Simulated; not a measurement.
# Ca2Ni2Ge2H2, PBE +U: a self-consistent calculation at fixed positions

Program: an electronic-structure code (development build), plane waves with its own PAW datasets. The cell is strained, with displaced atoms. It was generated, and needn't be a real material.

## Input

Lengths are in Å, energies in eV and positions fractional. Keys for the starting density, mixing and convergence are left out.

```yaml
crystal:
  lattice:
    - [3.961571, 0.000256, -0.001332]
    - [0.000256, 3.963109, -0.001062]
    - [-0.002584, -0.002061, 7.686122]
  atoms:
    - { symbol: Ca, position: [0.264575, 0.253507, 0.157992] }
    - { symbol: Ca, position: [0.747443, 0.752409, 0.847324] }
    - { symbol: Ni, position: [0.760407, 0.251751, 0.495999], spin: 2.0 }
    - { symbol: Ni, position: [0.26549, 0.760108, 0.495138], spin: 2.0 }
    - { symbol: Ge, position: [0.261386, 0.237798, 0.652241] }
    - { symbol: Ge, position: [0.753497, 0.75621, 0.343161] }
    - { symbol: H, position: [0.74752, 0.252305, 0.999712] }
    - { symbol: H, position: [0.275126, 0.752936, 0.996528] }
kpoints:
  mp_grid: { grid: [5, 5, 3], shift: [0.0, 0.0, 0.0] }
magnetization:
  spin_polarized: true
scf:
  occupations: { method: fermi_dirac }
  lower_state_search: "off"
hamiltonian:
  pseudopotentials: { kind: paw }
  xc: pbe
  hubbard:
    projectors: all-electron-ortho-atomic
    sites: [{ species: Ni, l: d, u_eff: 5.41 }]
basis:
  ecutwfc: 420
```

## Result

- Free energy: -23934.0680 eV per cell, -2991.7585 eV per atom (its zero depends on the PAW datasets)
- Energy extrapolated to zero smearing: -23934.0204 eV per cell
- Valence electrons: 86
- k-points at the start of the run: 38
- Spin: collinear, with every site's spin moment under 0.01 μB

Electrons near each atom are the smooth valence density's integral over a sphere (radii in Å: Ca 1.40, Ni 1.38, Ge 1.40, H 0.66). The spheres may overlap, only waves up to 11 Å⁻¹ are summed, and the values aren't ionic charges.

| Atom | Electrons |
|---|---|
| Ca 1 | 8.48 |
| Ca 2 | 8.48 |
| Ni 3 | 17.97 |
| Ni 4 | 17.99 |
| Ge 5 | 13.19 |
| Ge 6 | 13.23 |
| H 7 | 0.66 |
| H 8 | 0.66 |

Long-wave Fourier components of the smooth valence density, as its integral over the cell times exp(-iG·r), in electrons:

| h k l | d, Å | Re | Im |
|---|---|---|---|
| 0 0 1 | 7.686 | -37.2 | -1.32 |
| 0 1 0 | 3.963 | 2.04 | 0.00 |
| 1 0 0 | 3.962 | -1.94 | 0.11 |
| 0 0 2 | 3.843 | 19.0 | 1.67 |
| 0 1 -1 | 3.523 | -8.36 | -0.04 |
| 1 0 -1 | 3.522 | -6.53 | 0.79 |
| 0 1 1 | 3.522 | 5.38 | 0.93 |
| 1 0 1 | 3.520 | 7.02 | 0.01 |
| 1 1 0 | 2.802 | -1.32 | -2.16 |
| 1 -1 0 | 2.802 | 1.07 | -0.17 |
| 0 1 -2 | 2.760 | 27.2 | -0.10 |
| 1 0 -2 | 2.759 | 26.3 | -1.25 |
| 0 1 2 | 2.758 | -26.5 | -0.32 |
| 1 0 2 | 2.757 | -26.7 | 0.98 |

This state isn't known to be the ground state.
